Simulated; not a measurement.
# LiPr4Sb3, PBE: a self-consistent calculation at fixed positions

Program: an electronic-structure code (development build), plane waves with its own PAW datasets. The cell is a known structure type with other elements put in, at an estimated volume. It was generated, and needn't be a real material.

## Input

Lengths are in Å, energies in eV and positions fractional. Keys for the starting density, mixing and convergence are left out.

```yaml
crystal:
  lattice:
    - [2.34673224, 4.0646534, 0.0]
    - [-2.34673224, 4.0646534, 0.0]
    - [0.0, -2.70976893, 11.82901609]
  atoms:
    - { symbol: Li, position: [0.5, 0.5, 0.5] }
    - { symbol: Pr, position: [0.09568, 0.09568, 0.28704] }
    - { symbol: Pr, position: [0.90432, 0.90432, 0.71296] }
    - { symbol: Pr, position: [0.29908, 0.29908, 0.89724] }
    - { symbol: Pr, position: [0.70092, 0.70092, 0.10276] }
    - { symbol: Sb, position: [0.22053, 0.22053, 0.66159] }
    - { symbol: Sb, position: [0.77947, 0.77947, 0.33841] }
    - { symbol: Sb, position: [0.0, 0.0, 0.0] }
kpoints:
  mp_grid: { grid: [5, 5, 2], shift: [0.0, 0.0, 0.5] }
magnetization:
  spin_polarized: true
scf:
  occupations: { method: cold, width: 0.1401 }
hamiltonian:
  pseudopotentials: { kind: paw }
  xc: pbe
basis:
  ecutwfc: 420
```

## Result

- Free energy: -47397.2859 eV per cell, -5924.6607 eV per atom (its zero depends on the PAW datasets)
- Energy extrapolated to zero smearing: -47397.2850 eV per cell
- Valence electrons: 100
- k-points at the start of the run: 25 (the crystal's symmetry wasn't imposed)
- Spin: collinear
- Total spin moment of the cell: about 10.9 μB

Electrons near each atom are the smooth valence density's integral over a sphere (radii in Å: Li 1.40, Pr 1.40, Sb 1.40). The spheres may overlap, only waves up to 11 Å⁻¹ are summed, and the values aren't ionic charges. The spin moments are the program's own, from other spheres that don't overlap.

| Atom | Electrons | Spin moment, μB |
|---|---|---|
| Li 1 | 2.39 | 0.01 |
| Pr 2 | 10.70 | 2.21 |
| Pr 3 | 10.70 | 2.21 |
| Pr 4 | 10.68 | 2.27 |
| Pr 5 | 10.68 | 2.27 |
| Sb 6 | 13.55 | -0.03 |
| Sb 7 | 13.55 | -0.03 |
| Sb 8 | 13.53 | -0.04 |

Long-wave Fourier components of the smooth valence density, as its integral over the cell times exp(-iG·r), in electrons:

| h k l | d, Å | Re | Im |
|---|---|---|---|
| 0 0 1 | 11.829 | 10.2 | 0.00 |
| 0 0 2 | 5.915 | -8.69 | 0.00 |
| 0 1 0 | 4.038 | 21.1 | 0.00 |
| 1 0 0 | 4.038 | 21.1 | 0.00 |
| 1 1 -1 | 4.038 | 21.1 | 0.00 |
| 0 1 -1 | 3.962 | -14.5 | 0.00 |
| 1 0 -1 | 3.962 | -14.5 | 0.00 |
| 1 1 0 | 3.962 | -14.5 | 0.00 |
| 0 0 3 | 3.943 | 34.9 | 0.00 |
| 0 1 1 | 3.695 | 22.0 | 0.00 |
| 1 0 1 | 3.695 | 22.0 | 0.00 |
| 1 1 -2 | 3.695 | 22.0 | 0.00 |
| 0 1 -2 | 3.527 | -3.08 | 0.00 |
| 1 0 -2 | 3.527 | -3.08 | 0.00 |

This state isn't known to be the ground state. An open f shell has many self-consistent states, and a run often ends in a higher one.
